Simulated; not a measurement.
# Ga2N2, PBE: a self-consistent calculation at fixed positions

Program: an electronic-structure code (development build), plane waves with its own PAW datasets. The cell is a known structure type with other elements put in, at an estimated volume, with no exact symmetry. It was generated, and needn't be a real material.

## Input

Lengths are in Å, energies in eV and positions fractional. Keys for the starting density, mixing and convergence are left out.

```yaml
crystal:
  lattice:
    - [1.52794554, 2.78728665, -0.07441331]
    - [-1.60021479, 2.82901108, -0.05345116]
    - [-0.03405264, -0.1199272, 5.2646684]
  atoms:
    - { symbol: Ga, position: [0.16746, 0.412934, 0.982721] }
    - { symbol: Ga, position: [0.64745, 0.682965, 0.51885] }
    - { symbol: "N", position: [0.324771, 0.361927, 0.405632] }
    - { symbol: "N", position: [0.629565, 0.687409, 0.850181] }
kpoints:
  mp_grid: { grid: [7, 6, 4], shift: [0.0, 0.0, 0.5] }
magnetization:
  spin_polarized: false
scf:
  occupations: { method: gaussian, width: 0.0162 }
  lower_state_search: "off"
hamiltonian:
  pseudopotentials: { kind: paw }
  xc: pbe
basis:
  ecutwfc: 420
```

## Result

- Free energy: -8333.3571 eV per cell, -2083.3393 eV per atom (its zero depends on the PAW datasets)
- Energy extrapolated to zero smearing: -8333.3571 eV per cell
- Valence electrons: 36
- k-points at the start of the run: 84
- Spin: not polarised

Electrons near each atom are the smooth valence density's integral over a sphere (radii in Å: Ga 1.40, N 1.02). The spheres may overlap, only waves up to 11 Å⁻¹ are summed, and the values aren't ionic charges.

| Atom | Electrons |
|---|---|
| Ga 1 | 13.10 |
| Ga 2 | 13.43 |
| N 3 | 4.95 |
| N 4 | 5.33 |

Long-wave Fourier components of the smooth valence density, as its integral over the cell times exp(-iG·r), in electrons:

| h k l | d, Å | Re | Im |
|---|---|---|---|
| 0 0 1 | 5.260 | -1.12 | 3.64 |
| 1 1 0 | 2.805 | -14.5 | -3.40 |
| 0 1 0 | 2.763 | -14.3 | 3.97 |
| 1 0 0 | 2.701 | -4.59 | -1.02 |
| 0 0 2 | 2.630 | 16.5 | 5.74 |
| 1 1 -1 | 2.524 | -7.12 | 8.78 |
| 0 1 -1 | 2.456 | 1.13 | -7.06 |
| 1 0 -1 | 2.437 | 11.7 | -8.92 |
| 0 1 1 | 2.436 | -6.44 | -9.07 |
| 1 1 1 | 2.429 | 1.09 | 5.53 |
| 1 0 1 | 2.370 | 5.44 | -10.8 |
| 1 1 -2 | 1.964 | -7.13 | 0.68 |
| 1 0 -2 | 1.917 | -3.31 | -1.22 |
| 0 1 -2 | 1.915 | -10.4 | 3.88 |

This state isn't known to be the ground state.
